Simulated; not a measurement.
# As4Ho4Li4, r2SCAN: a self-consistent calculation at fixed positions

Program: an electronic-structure code (development build), plane waves with its own PAW datasets. The cell is a known structure type with other elements put in, at an estimated volume. It was generated, and needn't be a real material.

## Input

Lengths are in Å, energies in eV and positions fractional. Keys for the starting density, mixing and convergence are left out.

```yaml
crystal:
  lattice:
    - [7.471452, 0.0, 0.0]
    - [0.0, 4.412826, 0.0]
    - [0.0, 0.0, 7.856956]
  atoms:
    - { symbol: As, position: [0.27496, 0.25, 0.40622] }
    - { symbol: As, position: [0.22504, 0.75, 0.90622] }
    - { symbol: As, position: [0.77496, 0.25, 0.09378] }
    - { symbol: As, position: [0.72504, 0.75, 0.59378] }
    - { symbol: Ho, position: [0.00642, 0.25, 0.70636] }
    - { symbol: Ho, position: [0.49358, 0.75, 0.20636] }
    - { symbol: Ho, position: [0.50642, 0.25, 0.79364] }
    - { symbol: Ho, position: [0.99358, 0.75, 0.29364] }
    - { symbol: Li, position: [0.157, 0.25, 0.074] }
    - { symbol: Li, position: [0.343, 0.75, 0.574] }
    - { symbol: Li, position: [0.657, 0.25, 0.426] }
    - { symbol: Li, position: [0.843, 0.75, 0.926] }
kpoints:
  mp_grid: { grid: [3, 4, 3], shift: [0.0, 0.5, 0.0] }
magnetization:
  spin_polarized: false
scf:
  occupations: { method: fermi_dirac }
  lower_state_search: standard
hamiltonian:
  pseudopotentials: { kind: paw }
  xc: r2scan
basis:
  ecutwfc: 500
```

## Result

- Free energy: -65604.5954 eV per cell, -5467.0496 eV per atom (its zero depends on the PAW datasets)
- Energy extrapolated to zero smearing: -65603.7697 eV per cell
- Valence electrons: 156
- k-points at the start of the run: 8
- Spin: not polarised

Electrons near each atom are the smooth valence density's integral over a sphere (radii in Å: As 1.40, Ho 1.40, Li 1.40). The spheres may overlap, only waves up to 11 Å⁻¹ are summed, and the values aren't ionic charges.

| Atom | Electrons |
|---|---|
| As 1 | 14.15 |
| As 2 | 14.15 |
| As 3 | 14.15 |
| As 4 | 14.15 |
| Ho 5 | 18.88 |
| Ho 6 | 18.88 |
| Ho 7 | 18.88 |
| Ho 8 | 18.88 |
| Li 9 | 2.80 |
| Li 10 | 2.80 |
| Li 11 | 2.80 |
| Li 12 | 2.80 |

Long-wave Fourier components of the smooth valence density, as its integral over the cell times exp(-iG·r), in electrons:

| h k l | d, Å | Re | Im |
|---|---|---|---|
| 1 0 1 | 5.414 | -7.62 | 0.00 |
| 1 0 -1 | 5.414 | -7.62 | 0.00 |
| 0 0 2 | 3.929 | -30.8 | 0.00 |
| 0 1 1 | 3.848 | 30.5 | 0.00 |
| 0 1 -1 | 3.848 | -30.5 | 0.00 |
| 2 0 0 | 3.736 | 14.2 | 0.00 |
| 1 0 2 | 3.477 | 34.0 | 0.00 |
| 1 0 -2 | 3.477 | -34.0 | 0.00 |
| 1 1 1 | 3.421 | 30.9 | 0.00 |
| 1 1 -1 | 3.421 | 30.9 | 0.00 |
| 1 -1 1 | 3.421 | -30.9 | 0.00 |
| 1 -1 -1 | 3.421 | -30.9 | 0.00 |
| 2 0 1 | 3.374 | 8.80 | 0.00 |
| 2 0 -1 | 3.374 | -8.80 | 0.00 |

This state isn't known to be the ground state.
